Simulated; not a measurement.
# Ge7O16, PBE +U: a self-consistent calculation at fixed positions

Program: an electronic-structure code (development build), plane waves with its own PAW datasets. The cell is a crystal's, with a point defect. It was generated, and needn't be a real material.

## Input

Lengths are in Å, energies in eV and positions fractional. Keys for the starting density, mixing and convergence are left out.

```yaml
crystal:
  lattice:
    - [4.38063531, 4.38063531, 0.0]
    - [-4.38063531, 4.38063531, 0.0]
    - [0.0, 0.0, 5.7824386]
  atoms:
    - { symbol: Ge, position: [0.0, 0.0, 0.5] }
    - { symbol: Ge, position: [0.5, 0.5, 0.0] }
    - { symbol: Ge, position: [0.5, 0.5, 0.5] }
    - { symbol: Ge, position: [0.5, 0.0, 0.25] }
    - { symbol: Ge, position: [0.5, 0.0, 0.75] }
    - { symbol: Ge, position: [0.0, 0.5, 0.25] }
    - { symbol: Ge, position: [0.0, 0.5, 0.75] }
    - { symbol: O, position: [0.316465111, 0.0, 0.0], spin: 1.0 }
    - { symbol: O, position: [0.304, 0.0, 0.5] }
    - { symbol: O, position: [0.804, 0.5, 0.0] }
    - { symbol: O, position: [0.804, 0.5, 0.5] }
    - { symbol: O, position: [0.683534889, 0.0, 0.0] }
    - { symbol: O, position: [0.696, 0.0, 0.5] }
    - { symbol: O, position: [0.196, 0.5, 0.0] }
    - { symbol: O, position: [0.196, 0.5, 0.5] }
    - { symbol: O, position: [0.5, 0.696, 0.25] }
    - { symbol: O, position: [0.5, 0.696, 0.75] }
    - { symbol: O, position: [0.0, 0.204017221, 0.260226047] }
    - { symbol: O, position: [0.0, 0.204017221, 0.739773953], spin: 1.0 }
    - { symbol: O, position: [0.5, 0.304, 0.25] }
    - { symbol: O, position: [0.5, 0.304, 0.75] }
    - { symbol: O, position: [0.0, 0.795982779, 0.260226047] }
    - { symbol: O, position: [0.0, 0.795982779, 0.739773953] }
kpoints:
  mp_grid: { grid: [3, 3, 3], shift: [0.0, 0.0, 0.5] }
magnetization:
  spin_polarized: true
scf:
  occupations: { method: fermi_dirac }
hamiltonian:
  pseudopotentials: { kind: paw }
  xc: pbe
  hubbard:
    projectors: all-electron-ortho-atomic
    sites: [{ species: O, l: p, u_eff: 8.15 }]
basis:
  ecutwfc: 420
total_charge: -2
```

## Result

- Free energy: -39065.3166 eV per cell, -1698.4920 eV per atom (its zero depends on the PAW datasets)
- Energy extrapolated to zero smearing: -39065.3166 eV per cell
- Valence electrons: 196
- k-points at the start of the run: 14
- Spin: collinear
- Total spin moment of the cell: about 1.9 μB

Electrons near each atom are the smooth valence density's integral over a sphere (radii in Å: Ge 1.40, O 0.95). The spheres may overlap, only waves up to 11 Å⁻¹ are summed, and the values aren't ionic charges. The spin moments are the program's own, from other spheres that don't overlap.

| Atom | Electrons | Spin moment, μB |
|---|---|---|
| Ge 1 | 14.48 | -0.01 |
| Ge 2 | 14.42 | 0.00 |
| Ge 3 | 14.47 | 0.00 |
| Ge 4 | 14.62 | -0.01 |
| Ge 5 | 14.64 | -0.02 |
| Ge 6 | 14.66 | 0.00 |
| Ge 7 | 14.63 | 0.00 |
| O 8 | 5.72 | 0.49 |
| O 9 | 5.95 | 0.00 |
| O 10 | 5.95 | 0.00 |
| O 11 | 5.96 | 0.01 |
| O 12 | 5.73 | 0.45 |
| O 13 | 5.95 | 0.00 |
| O 14 | 5.95 | 0.00 |
| O 15 | 5.96 | 0.02 |
| O 16 | 5.95 | -0.01 |
| O 17 | 5.96 | -0.01 |
| O 18 | 5.85 | 0.06 |
| O 19 | 5.60 | 0.75 |
| O 20 | 5.96 | -0.01 |
| O 21 | 5.96 | -0.01 |
| O 22 | 5.87 | 0.02 |
| O 23 | 5.87 | 0.02 |

Long-wave Fourier components of the smooth valence density, as its integral over the cell times exp(-iG·r), in electrons:

| h k l | d, Å | Re | Im |
|---|---|---|---|
| 0 1 0 | 6.195 | -13.3 | 0.33 |
| 1 0 0 | 6.195 | -12.7 | 0.01 |
| 0 0 1 | 5.782 | -13.5 | -0.28 |
| 1 1 0 | 4.381 | -12.8 | 0.41 |
| 1 -1 0 | 4.381 | -12.8 | -0.39 |
| 0 1 1 | 4.227 | -11.7 | -0.09 |
| 0 1 -1 | 4.227 | -11.1 | 0.09 |
| 1 0 1 | 4.227 | -13.0 | -0.35 |
| 1 0 -1 | 4.227 | -13.0 | 0.34 |
| 1 1 1 | 3.492 | -11.4 | -0.09 |
| 1 1 -1 | 3.492 | -10.9 | 0.11 |
| 1 -1 1 | 3.492 | -10.8 | -0.07 |
| 1 -1 -1 | 3.492 | -11.4 | 0.11 |
| 0 2 0 | 3.098 | 73.5 | 0.23 |

This state isn't known to be the ground state.
